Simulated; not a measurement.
# KDyS2, r2SCAN: a self-consistent calculation at fixed positions

Program: an electronic-structure code (development build), plane waves with its own PAW datasets. The cell is a known structure type with other elements put in, then strained and with its atoms displaced. It was generated, and needn't be a real material.

## Input

Lengths are in Å, energies in eV and positions fractional. Keys for the starting density, mixing and convergence are left out.

```yaml
crystal:
  lattice:
    - [4.072921, -0.039599, -0.002138]
    - [-2.070754, 3.456477, -0.004436]
    - [-2.05174, 1.153915, 7.220973]
  atoms:
    - { symbol: K, position: [0.015738, 0.023951, 0.991057] }
    - { symbol: Dy, position: [0.510155, 0.535448, 0.503264] }
    - { symbol: S, position: [0.278328, 0.767645, 0.714023] }
    - { symbol: S, position: [0.782457, 0.229511, 0.282391] }
kpoints:
  mp_grid: { grid: [5, 5, 3], shift: [0.0, 0.0, 0.0] }
magnetization:
  spin_polarized: true
scf:
  occupations: { method: gaussian, width: 0.0321 }
hamiltonian:
  pseudopotentials: { kind: paw }
  xc: r2scan
basis:
  ecutwfc: 500
```

## Result

- Free energy: -13980.6465 eV per cell, -3495.1616 eV per atom (its zero depends on the PAW datasets)
- Energy extrapolated to zero smearing: -13980.6465 eV per cell
- Valence electrons: 41
- k-points at the start of the run: 38
- Spin: collinear
- Total spin moment of the cell: about 5.0 μB

Electrons near each atom are the smooth valence density's integral over a sphere (radii in Å: K 1.40, Dy 1.40, S 1.32). The spheres may overlap, only waves up to 11 Å⁻¹ are summed, and the values aren't ionic charges. The spin moments are the program's own, from other spheres that don't overlap.

| Atom | Electrons | Spin moment, μB |
|---|---|---|
| K 1 | 7.89 | 0.00 |
| Dy 2 | 17.66 | 4.92 |
| S 3 | 5.43 | 0.00 |
| S 4 | 5.40 | 0.01 |

Long-wave Fourier components of the smooth valence density, as the integral over the cell of the density times exp(-iG·r), in electrons:

| h k l | d, Å | Re | Im |
|---|---|---|---|
| 0 0 1 | 7.222 | -12.4 | 0.76 |
| 0 0 2 | 3.611 | 13.4 | -0.06 |
| 1 -1 -1 | 3.488 | -7.24 | -2.61 |
| 1 0 0 | 3.428 | -7.86 | 0.28 |
| 0 1 0 | 3.395 | -6.83 | 2.17 |
| 1 -1 0 | 3.361 | 12.6 | 3.73 |
| 1 0 -1 | 3.310 | 12.7 | -0.17 |
| 0 1 1 | 3.272 | 12.1 | -3.85 |
| 1 -1 -2 | 2.959 | 22.0 | 1.02 |
| 1 0 1 | 2.921 | 22.1 | -2.16 |
| 0 1 -1 | 2.906 | 21.6 | -3.45 |
| 1 -1 1 | 2.740 | -5.45 | -1.46 |
| 1 0 -2 | 2.714 | -5.33 | -1.09 |
| 0 1 2 | 2.688 | -5.23 | 2.89 |

This state isn't known to be the ground state. An open f shell has many self-consistent states, and a run often ends in a higher one.
